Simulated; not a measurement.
# O4AsSi, r2SCAN: a self-consistent calculation at fixed positions

Program: an electronic-structure code (development build), plane waves with its own PAW datasets. The cell is a crystal's, with a point defect. It was generated, and needn't be a real material.

## Input

Lengths are in Å, energies in eV and positions fractional. Keys for the starting density, mixing and convergence are left out.

```yaml
crystal:
  lattice:
    - [0.016734, 4.709024, -0.014413]
    - [4.662399, 0.016734, -0.017951]
    - [2.353261, 2.373875, -3.603081]
  atoms:
    - { symbol: O, position: [0.409392, 0.290252, 0.73013] }
    - { symbol: O, position: [0.716958, 0.141838, 0.260147] }
    - { symbol: O, position: [0.860995, 0.980365, 0.729783] }
    - { symbol: O, position: [0.027087, 0.598384, 0.258541] }
    - { symbol: As, position: [0.995827, 0.007773, 0.992193] }
    - { symbol: Si, position: [0.75472, 0.257196, 0.490368] }
kpoints:
  mp_grid: { grid: [5, 5, 5], shift: [0.0, 0.0, 0.5] }
magnetization:
  spin_polarized: false
scf:
  occupations: { method: fermi_dirac, width: 0.0107 }
  lower_state_search: "off"
hamiltonian:
  pseudopotentials: { kind: paw }
  xc: r2scan
basis:
  ecutwfc: 500
```

## Result

- Free energy: -7776.6770 eV per cell, -1296.1128 eV per atom (its zero depends on the PAW datasets)
- Energy extrapolated to zero smearing: -7776.6756 eV per cell
- Valence electrons: 43
- k-points at the start of the run: 63
- Spin: not polarised

Electrons near each atom are the smooth valence density's integral over a sphere (radii in Å: O 0.95, As 1.40, Si 1.40). The spheres may overlap, only waves up to 11 Å⁻¹ are summed, and the values aren't ionic charges.

| Atom | Electrons |
|---|---|
| O 1 | 6.00 |
| O 2 | 6.03 |
| O 3 | 6.01 |
| O 4 | 6.00 |
| As 5 | 16.02 |
| Si 6 | 8.99 |

Long-wave Fourier components of the smooth valence density, as its integral over the cell times exp(-iG·r), in electrons:

| h k l | d, Å | Re | Im |
|---|---|---|---|
| 1 0 1 | 3.948 | 14.2 | -6.24 |
| 1 0 0 | 3.926 | 14.2 | 7.22 |
| 0 1 1 | 3.923 | 14.0 | 7.00 |
| 0 1 0 | 3.896 | 13.9 | -7.49 |
| 0 0 1 | 3.587 | 7.55 | 0.41 |
| 1 1 1 | 3.325 | 7.63 | 0.27 |
| 1 -1 0 | 3.301 | 7.59 | 0.86 |
| 1 1 2 | 2.450 | 9.47 | -12.1 |
| 1 -1 -1 | 2.430 | 8.56 | -12.4 |
| 1 -1 1 | 2.428 | 8.64 | 13.6 |
| 1 1 0 | 2.427 | 9.55 | 12.4 |
| 2 0 1 | 2.354 | -1.10 | 0.92 |
| 0 2 1 | 2.331 | -1.16 | -0.42 |
| 1 0 2 | 2.137 | 5.42 | -1.90 |

This state isn't known to be the ground state.
